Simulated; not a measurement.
# Ba2Fe2P2F2, PBE +U: a self-consistent calculation at fixed positions

Program: an electronic-structure code (development build), plane waves with its own PAW datasets. The cell is a known structure type with other elements put in, at an estimated volume. It was generated, and needn't be a real material.

## Input

Lengths are in Å, energies in eV and positions fractional. Keys for the starting density, mixing and convergence are left out.

```yaml
crystal:
  lattice:
    - [4.133056, 0.0, 0.0]
    - [0.0, 4.133056, 0.0]
    - [0.0, 0.0, 9.40445]
  atoms:
    - { symbol: Ba, position: [0.25, 0.25, 0.33177] }
    - { symbol: Ba, position: [0.75, 0.75, 0.66823] }
    - { symbol: Fe, position: [0.25, 0.75, 0.0], spin: 4.0 }
    - { symbol: Fe, position: [0.75, 0.25, 0.0], spin: 4.0 }
    - { symbol: P, position: [0.75, 0.75, 0.1491] }
    - { symbol: P, position: [0.25, 0.25, 0.8509] }
    - { symbol: F, position: [0.25, 0.75, 0.5] }
    - { symbol: F, position: [0.75, 0.25, 0.5] }
kpoints:
  mp_grid: { grid: [4, 4, 2], shift: [0.0, 0.0, 0.5] }
magnetization:
  spin_polarized: true
scf:
  occupations: { method: gaussian, width: 0.0233 }
hamiltonian:
  pseudopotentials: { kind: paw }
  xc: pbe
  hubbard:
    projectors: all-electron-ortho-atomic
    sites: [{ species: Fe, l: d, u_eff: 2.96 }]
    double_counting: amf
basis:
  ecutwfc: 420
```

## Result

- Free energy: -23998.2502 eV per cell, -2999.7813 eV per atom (its zero depends on the PAW datasets)
- Energy extrapolated to zero smearing: -23998.2502 eV per cell
- Valence electrons: 76
- k-points at the start of the run: 16 (the crystal's symmetry wasn't imposed)
- Spin: collinear, with every site's spin moment under 0.01 μB

Electrons near each atom are the smooth valence density's integral over a sphere (radii in Å: Ba 1.40, Fe 1.40, P 1.39, F 0.96). The spheres may overlap, only waves up to 11 Å⁻¹ are summed, and the values aren't ionic charges.

| Atom | Electrons |
|---|---|
| Ba 1 | 7.39 |
| Ba 2 | 7.39 |
| Fe 3 | 15.37 |
| Fe 4 | 15.37 |
| P 5 | 4.58 |
| P 6 | 4.58 |
| F 7 | 6.72 |
| F 8 | 6.72 |

Long-wave Fourier components of the smooth valence density, as its integral over the cell times exp(-iG·r), in electrons:

| h k l | d, Å | Re | Im |
|---|---|---|---|
| 0 0 1 | 9.404 | 13.8 | 0.00 |
| 0 0 2 | 4.702 | 31.8 | 0.00 |
| 0 1 1 | 3.784 | -4.08 | 0.00 |
| 0 1 -1 | 3.784 | 4.08 | 0.00 |
| 1 0 1 | 3.784 | -4.10 | 0.00 |
| 1 0 -1 | 3.784 | 4.10 | 0.00 |
| 0 0 3 | 3.135 | 15.6 | 0.00 |
| 0 1 2 | 3.104 | 9.99 | 0.00 |
| 0 1 -2 | 3.104 | -9.99 | 0.00 |
| 1 0 2 | 3.104 | 9.98 | 0.00 |
| 1 0 -2 | 3.104 | -9.98 | 0.00 |
| 1 1 0 | 2.922 | 23.3 | 0.00 |
| 1 -1 0 | 2.922 | -23.3 | 0.00 |
| 1 1 1 | 2.791 | 12.4 | 0.00 |

This state isn't known to be the ground state.
